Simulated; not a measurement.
# Fe2C2O6, a composed functional: a self-consistent calculation at fixed positions

Program: an electronic-structure code (development build), plane waves with its own PAW datasets. The cell matches entry 9016640 of the Crystallography Open Database, at 1.031 times its volume per atom.

## Input

Lengths are in Å, energies in eV and positions fractional. Keys for the starting density, mixing and convergence are left out.

```yaml
crystal:
  lattice:
    - [2.36157599, 1.36345156, 5.15479111]
    - [-2.36157599, 1.36345156, 5.15479111]
    - [0.0, -2.72691322, 5.15479111]
  atoms:
    - { symbol: Fe, position: [0.0, 0.0, 0.0] }
    - { symbol: Fe, position: [0.5, 0.5, 0.5] }
    - { symbol: C, position: [0.25, 0.25, 0.25] }
    - { symbol: C, position: [0.75, 0.75, 0.75] }
    - { symbol: O, position: [0.5241, 0.9759, 0.25] }
    - { symbol: O, position: [0.25, 0.5241, 0.9759] }
    - { symbol: O, position: [0.9759, 0.25, 0.5241] }
    - { symbol: O, position: [0.4759, 0.0241, 0.75] }
    - { symbol: O, position: [0.75, 0.4759, 0.0241] }
    - { symbol: O, position: [0.0241, 0.75, 0.4759] }
kpoints:
  mp_grid: { grid: [5, 5, 5], shift: [0.5, 0.5, 0.5] }
magnetization:
  spin_polarized: false
scf:
  occupations: { method: fermi_dirac }
  lower_state_search: "off"
hamiltonian:
  pseudopotentials: { kind: paw }
  xc:
    exchange: { pbe: { weight: 1.0, kappa: 0.488, mu: 0.2531 } }
    correlation: pbe
basis:
  ecutwfc: 420
```

## Result

- Free energy: -12872.3674 eV per cell, -1287.2367 eV per atom (its zero depends on the PAW datasets)
- Energy extrapolated to zero smearing: -12872.3128 eV per cell
- Valence electrons: 76
- k-points at the start of the run: 19
- Spin: not polarised

Electrons near each atom are the smooth valence density's integral over a sphere (radii in Å: Fe 1.40, C 1.06, O 0.95). The spheres may overlap, only waves up to 11 Å⁻¹ are summed, and the values aren't ionic charges.

| Atom | Electrons |
|---|---|
| Fe 1 | 15.39 |
| Fe 2 | 15.39 |
| C 3 | 5.84 |
| C 4 | 5.84 |
| O 5 | 5.91 |
| O 6 | 5.91 |
| O 7 | 5.91 |
| O 8 | 5.91 |
| O 9 | 5.91 |
| O 10 | 5.91 |

Long-wave Fourier components of the smooth valence density, as its integral over the cell times exp(-iG·r), in electrons:

| h k l | d, Å | Re | Im |
|---|---|---|---|
| 1 0 1 | 3.616 | 13.3 | 0.00 |
| 1 1 0 | 3.616 | 13.3 | 0.00 |
| 0 1 1 | 3.616 | 13.3 | 0.00 |
| 2 1 1 | 2.810 | 31.4 | 0.00 |
| 1 1 2 | 2.810 | 31.4 | 0.00 |
| 1 2 1 | 2.810 | 31.4 | 0.00 |
| 2 2 2 | 2.577 | -6.34 | 0.00 |
| 1 0 -1 | 2.362 | 13.2 | 0.00 |
| 0 1 -1 | 2.362 | 13.2 | 0.00 |
| 1 -1 0 | 2.362 | 13.2 | 0.00 |
| 2 0 1 | 2.147 | -14.9 | 0.00 |
| 2 1 0 | 2.147 | 14.9 | 0.00 |
| 1 0 2 | 2.147 | 14.9 | 0.00 |
| 1 2 0 | 2.147 | -14.9 | 0.00 |

This state isn't known to be the ground state.
